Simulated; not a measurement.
# InBr5, PBEsol: a self-consistent calculation at fixed positions

Program: an electronic-structure code (development build), plane waves with its own PAW datasets. The system is an isolated atom, molecule or cluster in a periodic box.

## Input

Lengths are in Å, energies in eV and positions fractional. Keys for the starting density, mixing and convergence are left out.

```yaml
crystal:
  lattice:
    - [14.496115, 0.0, 0.0]
    - [0.0, 14.414388, 0.0]
    - [0.0, 0.0, 13.591493]
  atoms:
    - { symbol: In, position: [0.509233236, 0.50577564, 0.541698517] }
    - { symbol: Br, position: [0.347008162, 0.526818721, 0.586383137] }
    - { symbol: Br, position: [0.652991838, 0.552325018, 0.629895676] }
    - { symbol: Br, position: [0.527877183, 0.409914845, 0.370104324] }
    - { symbol: Br, position: [0.498072356, 0.651024343, 0.441305862] }
    - { symbol: Br, position: [0.515331919, 0.348975657, 0.622724606] }
kpoints:
  mp_grid: { grid: [1, 1, 1], shift: [0.0, 0.0, 0.0] }
magnetization:
  spin_polarized: false
scf:
  occupations: { method: gaussian, width: 0.0119 }
  lower_state_search: "off"
hamiltonian:
  pseudopotentials: { kind: paw }
  xc: pbesol
basis:
  ecutwfc: 420
```

## Result

- Free energy: -19208.0499 eV per cell, -3201.3416 eV per atom (its zero depends on the PAW datasets)
- Energy extrapolated to zero smearing: -19208.0432 eV per cell
- Valence electrons: 48
- k-points at the start of the run: 1
- Spin: not polarised

Electrons near each atom are the smooth valence density's integral over a sphere (radii in Å: In 1.40, Br 1.40). The spheres may overlap, only waves up to 11 Å⁻¹ are summed, and the values aren't ionic charges.

| Atom | Electrons |
|---|---|
| In 1 | 11.60 |
| Br 2 | 6.00 |
| Br 3 | 5.98 |
| Br 4 | 5.88 |
| Br 5 | 5.95 |
| Br 6 | 5.94 |

Long-wave Fourier components of the smooth valence density, as its integral over the cell times exp(-iG·r), in electrons:

| h k l | d, Å | Re | Im |
|---|---|---|---|
| 1 0 0 | 14.496 | -40.3 | 2.48 |
| 0 1 0 | 14.414 | -39.1 | 0.13 |
| 0 0 1 | 13.591 | -38.1 | 8.92 |
| 1 1 0 | 10.221 | 32.5 | -0.64 |
| 1 -1 0 | 10.221 | 31.9 | -2.91 |
| 1 0 1 | 9.915 | 31.3 | -6.16 |
| 1 0 -1 | 9.915 | 33.3 | 4.32 |
| 0 1 1 | 9.889 | 32.0 | -9.64 |
| 0 1 -1 | 9.889 | 30.4 | 6.61 |
| 1 1 1 | 8.169 | -27.4 | 4.93 |
| 1 1 -1 | 8.169 | -25.5 | -2.81 |
| 1 -1 1 | 8.169 | -23.4 | 5.55 |
| 1 -1 -1 | 8.169 | -28.0 | -5.65 |
| 2 0 0 | 7.248 | 24.7 | -4.38 |

This state isn't known to be the ground state.
